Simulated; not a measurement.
# Ce2Zn6Ge3Ta2Te2, PBE: a self-consistent calculation at fixed positions

Program: an electronic-structure code (development build), plane waves with its own PAW datasets. The cell is a stack of two films. It was generated, and needn't be a real material.

## Input

Lengths are in Å, energies in eV and positions fractional. Keys for the starting density, mixing and convergence are left out.

```yaml
crystal:
  lattice:
    - [7.161202, 0.144166, 0.196856]
    - [-0.08425, -4.047597, 0.104266]
    - [0.314762, -0.28528, 10.849425]
  atoms:
    - { symbol: Ce, position: [0.780401, 0.435236, 0.536453] }
    - { symbol: Ce, position: [0.794674, 0.446187, 0.106883] }
    - { symbol: Zn, position: [0.152407, 0.891183, 0.52026] }
    - { symbol: Zn, position: [0.587467, 0.917208, 0.326088] }
    - { symbol: Zn, position: [0.142098, 0.918639, 0.129317] }
    - { symbol: Ge, position: [0.501328, 0.943579, 0.081957] }
    - { symbol: Ge, position: [0.885242, 0.947791, 0.325828] }
    - { symbol: Ge, position: [0.450099, 0.914377, 0.563519] }
    - { symbol: Zn, position: [0.367104, 0.402618, 0.212624] }
    - { symbol: Zn, position: [0.068554, 0.440251, 0.308879] }
    - { symbol: Zn, position: [0.396984, 0.443275, 0.472234] }
    - { symbol: Ta, position: [0.221559, 0.080398, 0.75762] }
    - { symbol: Ta, position: [0.698539, 0.030804, 0.758693] }
    - { symbol: Te, position: [0.4777, 0.571241, 0.847926] }
    - { symbol: Te, position: [0.966812, 0.046838, 0.950587] }
kpoints:
  mp_grid: { grid: [3, 5, 2], shift: [0.5, 0.0, 0.5] }
magnetization:
  spin_polarized: false
scf:
  occupations: { method: fermi_dirac }
  lower_state_search: "off"
hamiltonian:
  pseudopotentials: { kind: paw }
  xc: pbe
basis:
  ecutwfc: 420
```

## Result

- Free energy: -79771.1926 eV per cell, -5318.0795 eV per atom (its zero depends on the PAW datasets)
- Energy extrapolated to zero smearing: -79770.9180 eV per cell
- Valence electrons: 196
- k-points at the start of the run: 15
- Spin: not polarised

Electrons near each atom are the smooth valence density's integral over a sphere (radii in Å: Ce 1.40, Zn 1.40, Ge 1.40, Ta 1.40, Te 1.40). The spheres may overlap, only waves up to 11 Å⁻¹ are summed, and the values aren't ionic charges.

| Atom | Electrons |
|---|---|
| Ce 1 | 9.45 |
| Ce 2 | 9.52 |
| Zn 3 | 11.38 |
| Zn 4 | 11.49 |
| Zn 5 | 11.42 |
| Ge 6 | 12.98 |
| Ge 7 | 13.33 |
| Ge 8 | 13.46 |
| Zn 9 | 11.33 |
| Zn 10 | 11.55 |
| Zn 11 | 11.59 |
| Ta 12 | 10.95 |
| Ta 13 | 11.18 |
| Te 14 | 14.28 |
| Te 15 | 14.48 |

Long-wave Fourier components of the smooth valence density, as its integral over the cell times exp(-iG·r), in electrons:

| h k l | d, Å | Re | Im |
|---|---|---|---|
| 0 0 1 | 10.825 | -6.27 | -17.6 |
| 1 0 0 | 7.147 | -15.0 | -7.01 |
| 1 0 1 | 6.131 | 7.23 | -6.93 |
| 1 0 -1 | 5.811 | 6.54 | 19.0 |
| 0 0 2 | 5.412 | -0.37 | 1.95 |
| 1 0 2 | 4.441 | -10.9 | 7.26 |
| 1 0 -2 | 4.199 | 10.8 | -11.9 |
| 0 1 0 | 4.041 | 33.1 | 7.21 |
| 0 1 1 | 3.854 | 8.77 | 2.33 |
| 0 1 -1 | 3.721 | 4.01 | -11.9 |
| 0 0 3 | 3.608 | -18.7 | 0.48 |
| 1 -1 0 | 3.584 | 10.0 | 13.6 |
| 2 0 0 | 3.574 | 23.4 | 6.93 |
| 1 1 0 | 3.454 | 12.1 | -5.49 |

This state isn't known to be the ground state.
